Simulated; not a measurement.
# F4Ag4O4H4, a composed functional: a self-consistent calculation at fixed positions

Program: an electronic-structure code (development build), plane waves with its own PAW datasets. The cell is a known structure type with other elements put in, at an estimated volume. It was generated, and needn't be a real material.

## Input

Lengths are in Å, energies in eV and positions fractional. Keys for the starting density, mixing and convergence are left out.

```yaml
crystal:
  lattice:
    - [5.604096, 0.0, 0.0]
    - [0.0, 6.740561, 0.0]
    - [-2.087301, 0.0, 4.941341]
  atoms:
    - { symbol: F, position: [0.3721, 0.38357, 0.7381] }
    - { symbol: F, position: [0.1279, 0.88357, 0.2619] }
    - { symbol: F, position: [0.6279, 0.61643, 0.2619] }
    - { symbol: F, position: [0.8721, 0.11643, 0.7381] }
    - { symbol: Ag, position: [0.25725, 0.1225, 0.99112] }
    - { symbol: Ag, position: [0.24275, 0.6225, 0.00888] }
    - { symbol: Ag, position: [0.74275, 0.8775, 0.00888] }
    - { symbol: Ag, position: [0.75725, 0.3775, 0.99112] }
    - { symbol: O, position: [0.1611, 0.36452, 0.1783] }
    - { symbol: O, position: [0.3389, 0.86452, 0.8217] }
    - { symbol: O, position: [0.8389, 0.63548, 0.8217] }
    - { symbol: O, position: [0.6611, 0.13548, 0.1783] }
    - { symbol: H, position: [0.208722, 0.370302, 0.383113] }
    - { symbol: H, position: [0.291278, 0.870302, 0.616887] }
    - { symbol: H, position: [0.791278, 0.629698, 0.616887] }
    - { symbol: H, position: [0.708722, 0.129698, 0.383113] }
kpoints:
  mp_grid: { grid: [4, 3, 4], shift: [0.0, 0.5, 0.5] }
magnetization:
  spin_polarized: false
scf:
  occupations: { method: fermi_dirac, width: 0.1291 }
  lower_state_search: "off"
hamiltonian:
  pseudopotentials: { kind: paw }
  xc: { exchange: { rpbe: 0.77, rpw86: 0.23 }, correlation: pbe }
basis:
  ecutwfc: 420
```

## Result

- Free energy: -36010.8268 eV per cell, -2250.6767 eV per atom (its zero depends on the PAW datasets)
- Energy extrapolated to zero smearing: -36010.6441 eV per cell
- Valence electrons: 132
- k-points at the start of the run: 16
- Spin: not polarised

Electrons near each atom are the smooth valence density's integral over a sphere (radii in Å: F 0.96, Ag 1.40, O 0.95, H 0.66). The spheres may overlap, only waves up to 11 Å⁻¹ are summed, and the values aren't ionic charges.

| Atom | Electrons |
|---|---|
| F 1 | 6.70 |
| F 2 | 6.70 |
| F 3 | 6.70 |
| F 4 | 6.70 |
| Ag 5 | 18.24 |
| Ag 6 | 18.24 |
| Ag 7 | 18.24 |
| Ag 8 | 18.24 |
| O 9 | 5.80 |
| O 10 | 5.80 |
| O 11 | 5.80 |
| O 12 | 5.80 |
| H 13 | 0.91 |
| H 14 | 0.91 |
| H 15 | 0.91 |
| H 16 | 0.91 |

Long-wave Fourier components of the smooth valence density, as its integral over the cell times exp(-iG·r), in electrons:

| h k l | d, Å | Re | Im |
|---|---|---|---|
| 0 0 1 | 4.941 | 69.2 | 0.00 |
| 1 1 0 | 4.098 | 3.26 | 0.00 |
| 1 -1 0 | 4.098 | 3.26 | 0.00 |
| 0 1 1 | 3.985 | 3.66 | 0.00 |
| 0 1 -1 | 3.985 | -3.66 | 0.00 |
| 1 1 -1 | 3.780 | -6.05 | 0.00 |
| 1 -1 -1 | 3.780 | -6.05 | 0.00 |
| 0 2 0 | 3.370 | 1.58 | 0.00 |
| 1 2 0 | 2.822 | -16.7 | 0.00 |
| 1 -2 0 | 2.822 | 16.7 | 0.00 |
| 0 2 1 | 2.784 | 0.45 | 0.00 |
| 0 2 -1 | 2.784 | 0.45 | 0.00 |
| 2 0 -1 | 2.773 | -13.8 | 0.00 |
| 1 1 1 | 2.763 | -4.90 | 0.00 |

This state isn't known to be the ground state.
